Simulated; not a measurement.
# SrRhRb2F6, a composed functional: a self-consistent calculation at fixed positions

Program: an electronic-structure code (development build), plane waves with its own PAW datasets. The cell is a known structure type with other elements put in, at an estimated volume. It was generated, and needn't be a real material.

## Input

Lengths are in Å, energies in eV and positions fractional. Keys for the starting density, mixing and convergence are left out.

```yaml
crystal:
  lattice:
    - [0.0, 4.268915, 4.268915]
    - [4.268915, 0.0, 4.268915]
    - [4.268915, 4.268915, 0.0]
  atoms:
    - { symbol: Sr, position: [0.5, 0.5, 0.5] }
    - { symbol: Rh, position: [0.0, 0.0, 0.0] }
    - { symbol: Rb, position: [0.25, 0.25, 0.25] }
    - { symbol: Rb, position: [0.75, 0.75, 0.75] }
    - { symbol: F, position: [0.766, 0.234, 0.234] }
    - { symbol: F, position: [0.234, 0.766, 0.234] }
    - { symbol: F, position: [0.234, 0.766, 0.766] }
    - { symbol: F, position: [0.766, 0.234, 0.766] }
    - { symbol: F, position: [0.234, 0.234, 0.766] }
    - { symbol: F, position: [0.766, 0.766, 0.234] }
kpoints:
  mp_grid: { grid: [2, 2, 2], shift: [0, 0, 0] }
magnetization:
  spin_polarized: false
scf:
  occupations: { method: fermi_dirac }
hamiltonian:
  pseudopotentials: { kind: paw }
  xc: { preset: r2scan0, exx: 0.083 }
basis:
  ecutwfc: 500
```

## Result

The hybrid ran on the mesh above. Its free energy and density were then corrected to a 4×4×4 mesh, by adding the change that an r2SCAN run showed between the two meshes.

- Free energy: -21392.7213 eV per cell, -2139.2721 eV per atom (its zero depends on the PAW datasets)
- Valence electrons: 87
- k-points at the start of the run: 3
- Spin: not polarised

Electrons near each atom are the smooth valence density's integral over a sphere (radii in Å: Sr 1.40, Rh 1.40, Rb 1.40, F 0.96). The spheres may overlap, only waves up to 11 Å⁻¹ are summed, and the values aren't ionic charges.

| Atom | Electrons |
|---|---|
| Sr 1 | 8.31 |
| Rh 2 | 16.73 |
| Rb 3 | 7.46 |
| Rb 4 | 7.46 |
| F 5 | 6.79 |
| F 6 | 6.79 |
| F 7 | 6.79 |
| F 8 | 6.79 |
| F 9 | 6.79 |
| F 10 | 6.79 |

Long-wave Fourier components of the smooth valence density, as its integral over the cell times exp(-iG·r), in electrons:

| h k l | d, Å | Re | Im |
|---|---|---|---|
| 0 0 1 | 4.929 | 10.8 | 0.00 |
| 0 1 0 | 4.929 | 10.8 | 0.00 |
| 1 0 0 | 4.929 | 10.8 | 0.00 |
| 1 1 1 | 4.929 | 10.8 | 0.00 |
| 0 1 1 | 4.269 | 20.9 | 0.00 |
| 1 0 1 | 4.269 | 20.9 | 0.00 |
| 1 1 0 | 4.269 | 20.9 | 0.00 |
| 0 1 -1 | 3.019 | 13.2 | 0.00 |
| 1 0 -1 | 3.019 | 13.2 | 0.00 |
| 1 1 2 | 3.019 | 13.2 | 0.00 |
| 1 2 1 | 3.019 | 13.2 | 0.00 |
| 1 -1 0 | 3.019 | 13.2 | 0.00 |
| 2 1 1 | 3.019 | 13.2 | 0.00 |
| 0 1 2 | 2.574 | 4.49 | 0.00 |

This state isn't known to be the ground state.
